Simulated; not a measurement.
# Ca4Cd2As4, r2SCAN: a self-consistent calculation at fixed positions

Program: an electronic-structure code (development build), plane waves with its own PAW datasets. The cell is a known structure type with other elements put in, at an estimated volume. It was generated, and needn't be a real material.

## Input

Lengths are in Å, energies in eV and positions fractional. Keys for the starting density, mixing and convergence are left out.

```yaml
crystal:
  lattice:
    - [4.300874, 0.0, 0.0]
    - [2.150437, -8.240633, 0.0]
    - [0.0, 0.0, -7.222209]
  atoms:
    - { symbol: Ca, position: [0.2991, 0.4018, 0.42792] }
    - { symbol: Ca, position: [0.7009, 0.5982, 0.92792] }
    - { symbol: Ca, position: [0.46511, 0.06978, 0.76894] }
    - { symbol: Ca, position: [0.53489, 0.93022, 0.26894] }
    - { symbol: Cd, position: [0.09901, 0.80198, 0.60833] }
    - { symbol: Cd, position: [0.90099, 0.19802, 0.10833] }
    - { symbol: As, position: [0.06242, 0.87516, 0.97878] }
    - { symbol: As, position: [0.93758, 0.12484, 0.47878] }
    - { symbol: As, position: [0.32034, 0.35932, 0.0047] }
    - { symbol: As, position: [0.67966, 0.64068, 0.5047] }
kpoints:
  mp_grid: { grid: [4, 3, 3], shift: [0.5, 0.5, 0.5] }
magnetization:
  spin_polarized: false
scf:
  occupations: { method: fermi_dirac, width: 0.034 }
  lower_state_search: "off"
hamiltonian:
  pseudopotentials: { kind: paw }
  xc: r2scan
basis:
  ecutwfc: 500
```

## Result

- Free energy: -43292.6234 eV per cell, -4329.2623 eV per atom (its zero depends on the PAW datasets)
- Energy extrapolated to zero smearing: -43292.6234 eV per cell
- Valence electrons: 140
- k-points at the start of the run: 12
- Spin: not polarised

Electrons near each atom are the smooth valence density's integral over a sphere (radii in Å: Ca 1.40, Cd 1.40, As 1.40). The spheres may overlap, only waves up to 11 Å⁻¹ are summed, and the values aren't ionic charges.

| Atom | Electrons |
|---|---|
| Ca 1 | 8.36 |
| Ca 2 | 8.36 |
| Ca 3 | 8.44 |
| Ca 4 | 8.44 |
| Cd 5 | 18.83 |
| Cd 6 | 18.83 |
| As 7 | 14.17 |
| As 8 | 14.17 |
| As 9 | 14.20 |
| As 10 | 14.20 |

Long-wave Fourier components of the smooth valence density, as the integral over the cell of the density times exp(-iG·r), in electrons:

| h k l | d, Å | Re | Im |
|---|---|---|---|
| 0 1 0 | 8.241 | 15.8 | 0.00 |
| 0 1 1 | 5.431 | -21.1 | -20.1 |
| 0 1 -1 | 5.431 | 21.1 | -20.1 |
| 1 0 0 | 4.162 | 20.1 | 0.00 |
| 1 1 0 | 4.162 | 20.1 | 0.00 |
| 0 2 0 | 4.120 | -16.5 | 0.00 |
| 0 0 2 | 3.611 | 46.2 | -11.5 |
| 1 0 1 | 3.606 | 8.90 | -4.96 |
| 1 0 -1 | 3.606 | -8.90 | -4.96 |
| 1 1 1 | 3.606 | -8.90 | 4.96 |
| 1 1 -1 | 3.606 | 8.90 | 4.96 |
| 0 2 1 | 3.579 | 1.23 | 18.5 |
| 0 2 -1 | 3.579 | -1.23 | 18.5 |
| 1 2 0 | 3.386 | 21.2 | 0.00 |

This state isn't known to be the ground state.
